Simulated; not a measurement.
# Ge4Tb4Pd4, PBE: a self-consistent calculation at fixed positions

Program: an electronic-structure code (development build), plane waves with its own PAW datasets. The cell is a known structure type with other elements put in, then strained and with its atoms displaced. It was generated, and needn't be a real material.

## Input

Lengths are in Å, energies in eV and positions fractional. Keys for the starting density, mixing and convergence are left out.

```yaml
crystal:
  lattice:
    - [6.876705, 0.044872, 0.015424]
    - [0.027812, 4.34396, 0.029453]
    - [0.016679, 0.051388, 7.592666]
  atoms:
    - { symbol: Ge, position: [0.297494, 0.259834, 0.398769] }
    - { symbol: Ge, position: [0.182296, 0.757933, 0.906771] }
    - { symbol: Ge, position: [0.795911, 0.244968, 0.082236] }
    - { symbol: Ge, position: [0.700815, 0.762108, 0.581269] }
    - { symbol: Tb, position: [0.983847, 0.274326, 0.710939] }
    - { symbol: Tb, position: [0.491823, 0.755117, 0.198755] }
    - { symbol: Tb, position: [0.500408, 0.205684, 0.794265] }
    - { symbol: Tb, position: [0.002983, 0.73324, 0.30347] }
    - { symbol: Pd, position: [0.201531, 0.251594, 0.085659] }
    - { symbol: Pd, position: [0.301262, 0.750866, 0.576562] }
    - { symbol: Pd, position: [0.681698, 0.256178, 0.409208] }
    - { symbol: Pd, position: [0.780751, 0.803963, 0.898632] }
kpoints:
  mp_grid: { grid: [3, 4, 3], shift: [0.5, 0.0, 0.0] }
magnetization:
  spin_polarized: false
scf:
  occupations: { method: fermi_dirac }
  lower_state_search: "off"
hamiltonian:
  pseudopotentials: { kind: paw }
  xc: pbe
basis:
  ecutwfc: 420
```

## Result

- Free energy: -84836.2846 eV per cell, -7069.6904 eV per atom (its zero depends on the PAW datasets)
- Energy extrapolated to zero smearing: -84834.6936 eV per cell
- Valence electrons: 204
- k-points at the start of the run: 19
- Spin: not polarised

Electrons near each atom are the smooth valence density's integral over a sphere (radii in Å: Ge 1.40, Tb 1.40, Pd 1.40). The spheres may overlap, only waves up to 11 Å⁻¹ are summed, and the values aren't ionic charges.

| Atom | Electrons |
|---|---|
| Ge 1 | 13.24 |
| Ge 2 | 13.12 |
| Ge 3 | 13.17 |
| Ge 4 | 13.25 |
| Tb 5 | 16.96 |
| Tb 6 | 16.97 |
| Tb 7 | 16.98 |
| Tb 8 | 16.94 |
| Pd 9 | 17.49 |
| Pd 10 | 17.45 |
| Pd 11 | 17.49 |
| Pd 12 | 17.54 |

Long-wave Fourier components of the smooth valence density, as its integral over the cell times exp(-iG·r), in electrons:

| h k l | d, Å | Re | Im |
|---|---|---|---|
| 0 0 1 | 7.592 | -0.45 | 0.15 |
| 1 0 0 | 6.876 | -2.76 | 0.94 |
| 1 0 1 | 5.107 | 5.62 | 2.40 |
| 1 0 -1 | 5.086 | 16.6 | -1.78 |
| 0 1 0 | 4.343 | 6.03 | -0.19 |
| 0 0 2 | 3.796 | -2.53 | 5.14 |
| 0 1 1 | 3.792 | 6.44 | 2.95 |
| 0 1 -1 | 3.748 | 6.82 | -10.2 |
| 1 1 0 | 3.694 | -4.66 | 5.71 |
| 1 -1 0 | 3.651 | -7.93 | 4.35 |
| 2 0 0 | 3.438 | -23.0 | -3.51 |
| 1 1 1 | 3.340 | -7.65 | -3.13 |
| 1 0 2 | 3.329 | -8.97 | 0.53 |
| 1 0 -2 | 3.317 | 5.97 | -2.46 |

This state isn't known to be the ground state.
